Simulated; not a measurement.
# Si4Ta4Ir4, PBE: a self-consistent calculation at fixed positions

Program: an electronic-structure code (development build), plane waves with its own PAW datasets. The cell is a slab in vacuum. It was generated, and needn't be a real material.

## Input

Lengths are in Å, energies in eV and positions fractional. Keys for the starting density, mixing and convergence are left out.

```yaml
crystal:
  lattice:
    - [6.415171, 0.0, 0.0]
    - [0.056303, 3.823645, 0.0]
    - [0.0, 0.0, 15.713604]
  atoms:
    - { symbol: Si, position: [0.71508, 0.247509, 0.299182] }
    - { symbol: Si, position: [0.765929, 0.803644, 0.064552] }
    - { symbol: Si, position: [0.215667, 0.226933, 0.17548] }
    - { symbol: Si, position: [0.232616, 0.761795, 0.410789] }
    - { symbol: Ta, position: [0.942717, 0.210144, 0.438045] }
    - { symbol: Ta, position: [0.521155, 0.762632, 0.193812] }
    - { symbol: Ta, position: [0.467282, 0.216819, 0.028376] }
    - { symbol: Ta, position: [0.029123, 0.696783, 0.275862] }
    - { symbol: Ir, position: [0.346853, 0.226474, 0.33047], spin: 1.0 }
    - { symbol: Ir, position: [0.159978, 0.745471, 0.089153], spin: 1.0 }
    - { symbol: Ir, position: [0.855059, 0.240772, 0.150391], spin: 1.0 }
    - { symbol: Ir, position: [0.62109, 0.715027, 0.375851], spin: 1.0 }
kpoints:
  mp_grid: { grid: [3, 5, 1], shift: [0.0, 0.0, 0.0] }
magnetization:
  spin_polarized: true
scf:
  occupations: { method: fermi_dirac }
hamiltonian:
  pseudopotentials: { kind: paw }
  xc: pbe
basis:
  ecutwfc: 420
```

## Result

- Free energy: -90012.1548 eV per cell, -7501.0129 eV per atom (its zero depends on the PAW datasets)
- Energy extrapolated to zero smearing: -90011.9845 eV per cell
- Valence electrons: 136
- k-points at the start of the run: 8
- Spin: collinear, with every site's spin moment under 0.01 μB

Electrons near each atom are the smooth valence density's integral over a sphere (radii in Å: Si 1.40, Ta 1.40, Ir 1.40). The spheres may overlap, only waves up to 11 Å⁻¹ are summed, and the values aren't ionic charges.

| Atom | Electrons |
|---|---|
| Si 1 | 4.30 |
| Si 2 | 3.88 |
| Si 3 | 4.23 |
| Si 4 | 3.89 |
| Ta 5 | 10.93 |
| Ta 6 | 11.12 |
| Ta 7 | 10.89 |
| Ta 8 | 11.16 |
| Ir 9 | 16.29 |
| Ir 10 | 16.09 |
| Ir 11 | 16.31 |
| Ir 12 | 16.20 |

Long-wave Fourier components of the smooth valence density, as its integral over the cell times exp(-iG·r), in electrons:

| h k l | d, Å | Re | Im |
|---|---|---|---|
| 0 0 1 | 15.714 | 7.86 | -90.5 |
| 0 0 2 | 7.857 | -7.90 | 0.08 |
| 1 0 0 | 6.415 | -2.09 | -1.74 |
| 1 0 1 | 5.939 | -0.93 | -6.06 |
| 1 0 -1 | 5.939 | -0.19 | -7.61 |
| 0 0 3 | 5.238 | 10.4 | -31.6 |
| 1 0 2 | 4.969 | -0.34 | -13.6 |
| 1 0 -2 | 4.969 | 1.98 | 11.5 |
| 1 0 3 | 4.057 | -19.8 | -16.1 |
| 1 0 -3 | 4.057 | -22.0 | -9.82 |
| 0 0 4 | 3.928 | -22.2 | -7.48 |
| 0 1 0 | 3.824 | 2.30 | 0.16 |
| 0 1 1 | 3.715 | 5.68 | 1.62 |
| 0 1 -1 | 3.715 | -1.36 | 1.09 |

This state isn't known to be the ground state.
